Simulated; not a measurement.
# B2HgCo2, PBE: a self-consistent calculation at fixed positions

Program: an electronic-structure code (development build), plane waves with its own PAW datasets. The cell is a slab in vacuum. It was generated, and needn't be a real material.

## Input

Lengths are in Å, energies in eV and positions fractional. Keys for the starting density, mixing and convergence are left out.

```yaml
crystal:
  lattice:
    - [3.499063, 0.0, 0.0]
    - [1.75209, -4.970808, 0.0]
    - [0.0, 0.0, 19.85702683]
  atoms:
    - { symbol: B, position: [0.293865, 0.434358, 0.53148688] }
    - { symbol: B, position: [0.494099, 0.005483, 0.57193995] }
    - { symbol: Hg, position: [0.964744, 0.084279, 0.47057609] }
    - { symbol: Co, position: [0.671492, 0.656607, 0.5132646] }
    - { symbol: Co, position: [0.238402, 0.525159, 0.42806006] }
kpoints:
  mp_grid: { grid: [5, 4, 1], shift: [0.0, 0.0, 0.0] }
magnetization:
  spin_polarized: false
scf:
  occupations: { method: fermi_dirac, width: 0.072 }
  lower_state_search: "off"
hamiltonian:
  pseudopotentials: { kind: paw }
  xc: pbe
efield:
  axis: 3
  dipole_correction: true
  amplitude: -0.284
basis:
  ecutwfc: 420
```

## Result

- Free energy: -24369.9545 eV per cell, -4873.9909 eV per atom (its zero depends on the PAW datasets)
- Energy extrapolated to zero smearing: -24369.8772 eV per cell
- Valence electrons: 60
- k-points at the start of the run: 11
- Spin: not polarised

Electrons near each atom are the smooth valence density's integral over a sphere (radii in Å: B 1.15, Hg 1.40, Co 1.39). The spheres may overlap, only waves up to 11 Å⁻¹ are summed, and the values aren't ionic charges.

| Atom | Electrons |
|---|---|
| B 1 | 2.51 |
| B 2 | 2.20 |
| Hg 3 | 18.50 |
| Co 4 | 16.76 |
| Co 5 | 16.30 |

Long-wave Fourier components of the smooth valence density, as its integral over the cell times exp(-iG·r), in electrons:

| h k l | d, Å | Re | Im |
|---|---|---|---|
| 0 0 1 | 19.857 | -56.9 | -7.65 |
| 0 0 2 | 9.928 | 48.5 | 13.7 |
| 0 0 3 | 6.619 | -36.6 | -17.1 |
| 0 1 0 | 4.971 | -8.76 | 5.62 |
| 0 0 4 | 4.964 | 24.0 | 17.3 |
| 0 1 1 | 4.822 | 6.31 | -1.95 |
| 0 1 -1 | 4.822 | 9.04 | -9.08 |
| 0 1 2 | 4.445 | -1.93 | -0.51 |
| 0 1 -2 | 4.445 | -7.52 | 10.9 |
| 0 1 3 | 3.975 | -3.65 | 0.72 |
| 0 1 -3 | 3.975 | 4.97 | -10.4 |
| 0 0 5 | 3.971 | -12.9 | -14.4 |
| 0 1 4 | 3.513 | 9.37 | 1.62 |
| 0 1 -4 | 3.513 | -2.42 | 7.35 |

This state isn't known to be the ground state.
